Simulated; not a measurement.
# Y2Ta2O8, PBE: a self-consistent calculation at fixed positions

Program: an electronic-structure code (development build), plane waves with its own PAW datasets. The cell is a slab in vacuum. It was generated, and needn't be a real material.

## Input

Lengths are in Å, energies in eV and positions fractional. Keys for the starting density, mixing and convergence are left out.

```yaml
crystal:
  lattice:
    - [5.265518, 0.0, 0.0]
    - [0.1022, -5.295074, 0.0]
    - [0.0, 0.0, 13.575852]
  atoms:
    - { symbol: "Y", position: [0.917269, 0.762473, 0.226297] }
    - { symbol: "Y", position: [0.988984, 0.240144, 0.034523] }
    - { symbol: Ta, position: [0.417454, 0.297116, 0.227867] }
    - { symbol: Ta, position: [0.487206, 0.703629, 0.03191] }
    - { symbol: O, position: [0.16088, 0.454332, 0.319843] }
    - { symbol: O, position: [0.689423, 0.451303, 0.132974] }
    - { symbol: O, position: [0.61131, 0.539688, 0.328568] }
    - { symbol: O, position: [0.22022, 0.533155, 0.128027] }
    - { symbol: O, position: [0.202546, 0.057353, 0.164745] }
    - { symbol: O, position: [0.633964, 0.054679, 0.293902] }
    - { symbol: O, position: [0.701066, 0.923677, 0.097651] }
    - { symbol: O, position: [0.128746, 0.921923, 0.355231] }
kpoints:
  mp_grid: { grid: [4, 4, 1], shift: [0.5, 0.5, 0.0] }
magnetization:
  spin_polarized: false
scf:
  occupations: { method: fermi_dirac }
  lower_state_search: "off"
hamiltonian:
  pseudopotentials: { kind: paw }
  xc: pbe
basis:
  ecutwfc: 420
```

## Result

- Free energy: -32100.4435 eV per cell, -2675.0370 eV per atom (its zero depends on the PAW datasets)
- Energy extrapolated to zero smearing: -32100.2413 eV per cell
- Valence electrons: 96
- k-points at the start of the run: 8
- Spin: not polarised

Electrons near each atom are the smooth valence density's integral over a sphere (radii in Å: Y 1.40, Ta 1.40, O 0.95). The spheres may overlap, only waves up to 11 Å⁻¹ are summed, and the values aren't ionic charges.

| Atom | Electrons |
|---|---|
| Y 1 | 8.99 |
| Y 2 | 8.77 |
| Ta 3 | 11.73 |
| Ta 4 | 11.16 |
| O 5 | 5.46 |
| O 6 | 5.72 |
| O 7 | 5.38 |
| O 8 | 5.73 |
| O 9 | 5.75 |
| O 10 | 5.58 |
| O 11 | 5.74 |
| O 12 | 5.25 |

Long-wave Fourier components of the smooth valence density, as the integral over the cell of the density times exp(-iG·r), in electrons:

| h k l | d, Å | Re | Im |
|---|---|---|---|
| 0 0 1 | 13.576 | 30.6 | -65.6 |
| 0 0 2 | 6.788 | -15.5 | -17.8 |
| 0 1 0 | 5.295 | -5.80 | 0.78 |
| 1 0 0 | 5.264 | -5.59 | -2.34 |
| 0 1 1 | 4.933 | -4.62 | 4.72 |
| 0 1 -1 | 4.933 | -1.07 | -2.62 |
| 1 0 1 | 4.908 | -6.31 | 6.07 |
| 1 0 -1 | 4.908 | -0.94 | -0.97 |
| 0 0 3 | 4.525 | 10.4 | -3.64 |
| 0 1 2 | 4.175 | -0.75 | 7.00 |
| 0 1 -2 | 4.175 | 1.64 | 3.78 |
| 1 0 2 | 4.160 | 2.97 | 4.93 |
| 1 0 -2 | 4.160 | -0.79 | 0.87 |
| 1 1 0 | 3.770 | 0.57 | 1.81 |

This state isn't known to be the ground state.
